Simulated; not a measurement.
# Ti2S2Zr2, B3LYP: a self-consistent calculation at fixed positions

Program: an electronic-structure code (development build), plane waves with its own PAW datasets. The cell is a known structure type with other elements put in, at an estimated volume. It was generated, and needn't be a real material.

## Input

Lengths are in Å, energies in eV and positions fractional. Keys for the starting density, mixing and convergence are left out.

```yaml
crystal:
  lattice:
    - [3.55219, 0.0, 0.0]
    - [0.0, 3.55219, 0.0]
    - [0.0, 0.0, 8.074978]
  atoms:
    - { symbol: Ti, position: [0.0, 0.0, 0.0], spin: 1.0 }
    - { symbol: Ti, position: [0.5, 0.5, 0.0], spin: 1.0 }
    - { symbol: S, position: [0.0, 0.5, 0.622] }
    - { symbol: S, position: [0.5, 0.0, 0.378] }
    - { symbol: Zr, position: [0.0, 0.5, 0.271] }
    - { symbol: Zr, position: [0.5, 0.0, 0.729] }
kpoints:
  mp_grid: { grid: [5, 5, 3], shift: [0, 0, 0] }
magnetization:
  spin_polarized: true
scf:
  occupations: { method: methfessel_paxton, width: 0.0136 }
hamiltonian:
  pseudopotentials: { kind: paw }
  xc: b3lyp
basis:
  ecutwfc: 420
```

## Result

- Free energy: -15215.3534 eV per cell, -2535.8922 eV per atom (its zero depends on the PAW datasets)
- Energy extrapolated to zero smearing: -15215.3534 eV per cell
- Valence electrons: 60
- k-points at the start of the run: 12
- Spin: collinear
- Total spin moment of the cell: about 1.2 μB

Electrons near each atom are the smooth valence density's integral over a sphere (radii in Å: Ti 1.40, S 1.32, Zr 1.40). The spheres may overlap, only waves up to 11 Å⁻¹ are summed, and the values aren't ionic charges. The spin moments are the program's own, from other spheres that don't overlap.

| Atom | Electrons | Spin moment, μB |
|---|---|---|
| Ti 1 | 11.42 | 0.42 |
| Ti 2 | 11.42 | 0.42 |
| S 3 | 5.52 | 0.02 |
| S 4 | 5.52 | 0.02 |
| Zr 5 | 10.21 | -0.02 |
| Zr 6 | 10.21 | -0.02 |

Long-wave Fourier components of the smooth valence density, as its integral over the cell times exp(-iG·r), in electrons:

| h k l | d, Å | Re | Im |
|---|---|---|---|
| 0 0 1 | 8.075 | 11.6 | 0.00 |
| 0 0 2 | 4.037 | 3.06 | 0.00 |
| 0 1 1 | 3.252 | 0.00 | 8.72 |
| 0 1 -1 | 3.252 | 0.00 | -8.72 |
| 1 0 1 | 3.252 | 0.00 | -8.72 |
| 1 0 -1 | 3.252 | 0.00 | 8.72 |
| 0 0 3 | 2.692 | 20.3 | 0.00 |
| 0 1 2 | 2.667 | 0.00 | 1.79 |
| 0 1 -2 | 2.667 | 0.00 | -1.79 |
| 1 0 2 | 2.667 | 0.00 | -1.79 |
| 1 0 -2 | 2.667 | 0.00 | 1.79 |
| 1 1 0 | 2.512 | -0.62 | 0.00 |
| 1 -1 0 | 2.512 | -0.62 | 0.00 |
| 1 1 1 | 2.398 | 15.4 | 0.00 |

This state isn't known to be the ground state. A hybrid can settle in a wrong state on a partly filled d or f shell, so these values are doubtful.
